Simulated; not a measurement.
# Cr2Fe2O6, PBE +U: a self-consistent calculation at fixed positions

Program: an electronic-structure code (development build), plane waves with its own PAW datasets. The cell matches entry 2107479 of the Crystallography Open Database, at 0.977 times its volume per atom.

## Input

Lengths are in Å, energies in eV and positions fractional. Keys for the starting density, mixing and convergence are left out.

```yaml
crystal:
  lattice:
    - [2.51899616, 1.45433948, 4.61827208]
    - [-2.51899616, 1.45433948, 4.61827208]
    - [0.0, -2.90868888, 4.61827208]
  atoms:
    - { symbol: Cr, position: [0.35412, 0.35412, 0.35412], spin: 3.0 }
    - { symbol: Cr, position: [0.64588, 0.64588, 0.64588], spin: 3.0 }
    - { symbol: Fe, position: [0.14523, 0.14523, 0.14523], spin: 4.0 }
    - { symbol: Fe, position: [0.85477, 0.85477, 0.85477], spin: 4.0 }
    - { symbol: O, position: [0.55162, 0.93892, 0.26852] }
    - { symbol: O, position: [0.26852, 0.55162, 0.93892] }
    - { symbol: O, position: [0.93892, 0.26852, 0.55162] }
    - { symbol: O, position: [0.44838, 0.06108, 0.73148] }
    - { symbol: O, position: [0.73148, 0.44838, 0.06108] }
    - { symbol: O, position: [0.06108, 0.73148, 0.44838] }
kpoints:
  mp_grid: { grid: [4, 4, 4], shift: [0.0, 0.0, 0.0] }
magnetization:
  spin_polarized: true
scf:
  occupations: { method: gaussian, width: 0.1195 }
hamiltonian:
  pseudopotentials: { kind: paw }
  xc: pbe
  hubbard:
    projectors: atomic
    sites:
      - { species: Cr, l: d, u_eff: 4.26 }
      - { species: Fe, l: d, u_eff: 2.03 }
basis:
  ecutwfc: 420
```

## Result

- Free energy: -19113.2275 eV per cell, -1911.3227 eV per atom (its zero depends on the PAW datasets)
- Energy extrapolated to zero smearing: -19113.2275 eV per cell
- Valence electrons: 96
- k-points at the start of the run: 14
- Spin: collinear
- Total spin moment of the cell: about 4.0 μB

Electrons near each atom are the smooth valence density's integral over a sphere (radii in Å: Cr 1.40, Fe 1.40, O 0.95). The spheres may overlap, only waves up to 11 Å⁻¹ are summed, and the values aren't ionic charges. The spin moments are the program's own, from other spheres that don't overlap.

| Atom | Electrons | Spin moment, μB |
|---|---|---|
| Cr 1 | 14.24 | -2.25 |
| Cr 2 | 14.24 | -2.25 |
| Fe 3 | 15.54 | 3.76 |
| Fe 4 | 15.54 | 3.76 |
| O 5 | 5.74 | 0.23 |
| O 6 | 5.74 | 0.23 |
| O 7 | 5.74 | 0.23 |
| O 8 | 5.74 | 0.23 |
| O 9 | 5.74 | 0.23 |
| O 10 | 5.74 | 0.23 |

Long-wave Fourier components of the smooth valence density, as the integral over the cell of the density times exp(-iG·r), in electrons:

| h k l | d, Å | Re | Im |
|---|---|---|---|
| 1 1 1 | 4.618 | -1.69 | 0.00 |
| 0 1 0 | 4.162 | 1.04 | 0.00 |
| 0 0 1 | 4.162 | 1.04 | 0.00 |
| 1 0 0 | 4.162 | 1.04 | 0.00 |
| 1 1 0 | 3.692 | -14.6 | 0.00 |
| 0 1 1 | 3.692 | -14.6 | 0.00 |
| 1 0 1 | 3.692 | -14.6 | 0.00 |
| 1 1 2 | 2.713 | -30.9 | 0.00 |
| 1 2 1 | 2.713 | -30.9 | 0.00 |
| 2 1 1 | 2.713 | -30.9 | 0.00 |
| 0 1 -1 | 2.519 | 25.2 | 0.00 |
| 1 0 -1 | 2.519 | 25.2 | 0.00 |
| 1 -1 0 | 2.519 | 25.2 | 0.00 |
| 2 1 2 | 2.339 | -0.09 | 0.00 |

This state isn't known to be the ground state.
